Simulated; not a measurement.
# Ga4Cl7H4, PBE: a self-consistent calculation at fixed positions

Program: an electronic-structure code (development build), plane waves with its own PAW datasets. The cell is a crystal's, with a point defect. It was generated, and needn't be a real material.

## Input

Lengths are in Å, energies in eV and positions fractional. Keys for the starting density, mixing and convergence are left out.

```yaml
crystal:
  lattice:
    - [6.252155, -0.023683, 0.015353]
    - [3.148858, -5.988398, -0.028813]
    - [0.587787, -0.062745, -9.84278]
  atoms:
    - { symbol: Ga, position: [0.280097, 0.799604, 0.431242] }
    - { symbol: Ga, position: [0.961501, 0.736641, 0.079166] }
    - { symbol: Ga, position: [0.656237, 0.268782, 0.572413] }
    - { symbol: Ga, position: [0.056922, 0.323099, 0.914679] }
    - { symbol: Cl, position: [0.93079, 0.784683, 0.417925] }
    - { symbol: Cl, position: [0.241837, 0.780451, 0.080416] }
    - { symbol: Cl, position: [0.760969, 0.219292, 0.925934] }
    - { symbol: Cl, position: [0.458235, 0.63933, 0.639224] }
    - { symbol: Cl, position: [0.933877, 0.625506, 0.858586] }
    - { symbol: Cl, position: [0.554259, 0.369978, 0.348377] }
    - { symbol: Cl, position: [0.071786, 0.37729, 0.154312] }
    - { symbol: H, position: [0.408236, 0.874475, 0.367851] }
    - { symbol: H, position: [0.722018, 0.855993, 0.136038] }
    - { symbol: H, position: [0.615423, 0.083173, 0.622093] }
    - { symbol: H, position: [0.278089, 0.106129, 0.861079] }
kpoints:
  mp_grid: { grid: [3, 3, 2], shift: [0.5, 0.0, 0.5] }
magnetization:
  spin_polarized: false
scf:
  occupations: { method: fermi_dirac }
hamiltonian:
  pseudopotentials: { kind: paw }
  xc: pbe
total_charge: 1
basis:
  ecutwfc: 420
```

## Result

- Free energy: -22759.3867 eV per cell, -1517.2924 eV per atom (its zero depends on the PAW datasets)
- Energy extrapolated to zero smearing: -22759.3851 eV per cell
- Valence electrons: 104
- k-points at the start of the run: 9
- Spin: not polarised

Electrons near each atom are the smooth valence density's integral over a sphere (radii in Å: Ga 1.40, Cl 1.28, H 0.66). The spheres may overlap, only waves up to 11 Å⁻¹ are summed, and the values aren't ionic charges.

| Atom | Electrons |
|---|---|
| Ga 1 | 12.28 |
| Ga 2 | 12.89 |
| Ga 3 | 11.98 |
| Ga 4 | 12.81 |
| Cl 5 | 6.15 |
| Cl 6 | 6.44 |
| Cl 7 | 6.19 |
| Cl 8 | 6.19 |
| Cl 9 | 6.52 |
| Cl 10 | 6.12 |
| Cl 11 | 6.23 |
| H 12 | 0.85 |
| H 13 | 0.74 |
| H 14 | 0.67 |
| H 15 | 0.66 |

Long-wave Fourier components of the smooth valence density, as its integral over the cell times exp(-iG·r), in electrons:

| h k l | d, Å | Re | Im |
|---|---|---|---|
| 0 0 1 | 9.844 | 5.20 | -3.62 |
| 0 1 0 | 5.976 | -13.8 | 7.04 |
| 1 1 0 | 5.548 | 15.2 | 7.76 |
| 1 0 0 | 5.517 | 16.7 | -0.14 |
| 0 1 1 | 5.136 | 9.84 | -7.44 |
| 0 1 -1 | 5.081 | -22.5 | 0.19 |
| 1 1 1 | 4.955 | -21.6 | -3.07 |
| 0 0 2 | 4.922 | 27.7 | 4.74 |
| 1 0 1 | 4.907 | 25.0 | -5.49 |
| 1 0 -1 | 4.723 | 43.7 | 2.51 |
| 1 1 -1 | 4.721 | -35.7 | 0.73 |
| 0 1 2 | 3.822 | 8.89 | 5.01 |
| 1 1 2 | 3.790 | 22.7 | -0.65 |
| 0 1 -2 | 3.776 | -2.47 | 3.43 |

This state isn't known to be the ground state.
